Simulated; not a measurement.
# SnMnCo2, a composed functional: a self-consistent calculation at fixed positions

Program: an electronic-structure code (development build), plane waves with its own PAW datasets. The cell matches entry 1525316 of the Crystallography Open Database, at 1.013 times its volume per atom.

## Input

Lengths are in Å, energies in eV and positions fractional. Keys for the starting density, mixing and convergence are left out.

```yaml
crystal:
  lattice:
    - [0.0, 3.018256, 3.018256]
    - [3.018256, 0.0, 3.018256]
    - [3.018256, 3.018256, 0.0]
  atoms:
    - { symbol: Sn, position: [0.5, 0.5, 0.5], spin: 0.0 }
    - { symbol: Mn, position: [0.0, 0.0, 0.0], spin: 4.5 }
    - { symbol: Co, position: [0.25, 0.25, 0.25], spin: -3.0 }
    - { symbol: Co, position: [0.75, 0.75, 0.75], spin: 3.0 }
kpoints:
  mp_grid: { grid: [5, 5, 5], shift: [0, 0, 0] }
magnetization:
  spin_polarized: true
scf:
  occupations: { method: fermi_dirac, width: 0.135 }
hamiltonian:
  pseudopotentials: { kind: paw }
  xc:
    exchange: pbe
    correlation: pbe
    exx: { coeff: 0.478, omega: 0.24 }
basis:
  ecutwfc: 420
```

## Result

- Free energy: -20177.6783 eV per cell, -5044.4196 eV per atom (its zero depends on the PAW datasets)
- Energy extrapolated to zero smearing: -20177.6579 eV per cell
- Valence electrons: 63
- k-points at the start of the run: 10
- Spin: collinear
- Total spin moment of the cell: about 4.4 μB

Electrons near each atom are the smooth valence density's integral over a sphere (radii in Å: Sn 1.40, Mn 1.40, Co 1.39). The spheres may overlap, only waves up to 11 Å⁻¹ are summed, and the values aren't ionic charges. The spin moments are the program's own, from other spheres that don't overlap.

| Atom | Electrons | Spin moment, μB |
|---|---|---|
| Sn 1 | 12.75 | -0.01 |
| Mn 2 | 14.44 | 4.28 |
| Co 3 | 16.78 | -1.90 |
| Co 4 | 16.80 | 1.95 |

Long-wave Fourier components of the smooth valence density, as its integral over the cell times exp(-iG·r), in electrons:

| h k l | d, Å | Re | Im |
|---|---|---|---|
| 0 0 1 | 3.485 | 2.04 | 0.01 |
| 0 1 0 | 3.485 | 2.04 | 0.01 |
| 1 0 0 | 3.485 | 2.04 | 0.01 |
| 1 1 1 | 3.485 | 2.04 | -0.01 |
| 0 1 1 | 3.018 | -6.72 | 0.00 |
| 1 0 1 | 3.018 | -6.72 | 0.00 |
| 1 1 0 | 3.018 | -6.72 | 0.00 |
| 0 1 -1 | 2.134 | 34.0 | 0.00 |
| 1 0 -1 | 2.134 | 34.0 | 0.00 |
| 1 1 2 | 2.134 | 34.0 | 0.00 |
| 1 2 1 | 2.134 | 34.0 | 0.00 |
| 1 -1 0 | 2.134 | 34.0 | 0.00 |
| 2 1 1 | 2.134 | 34.0 | 0.00 |
| 0 1 2 | 1.820 | 2.27 | 0.00 |

This state isn't known to be the ground state.
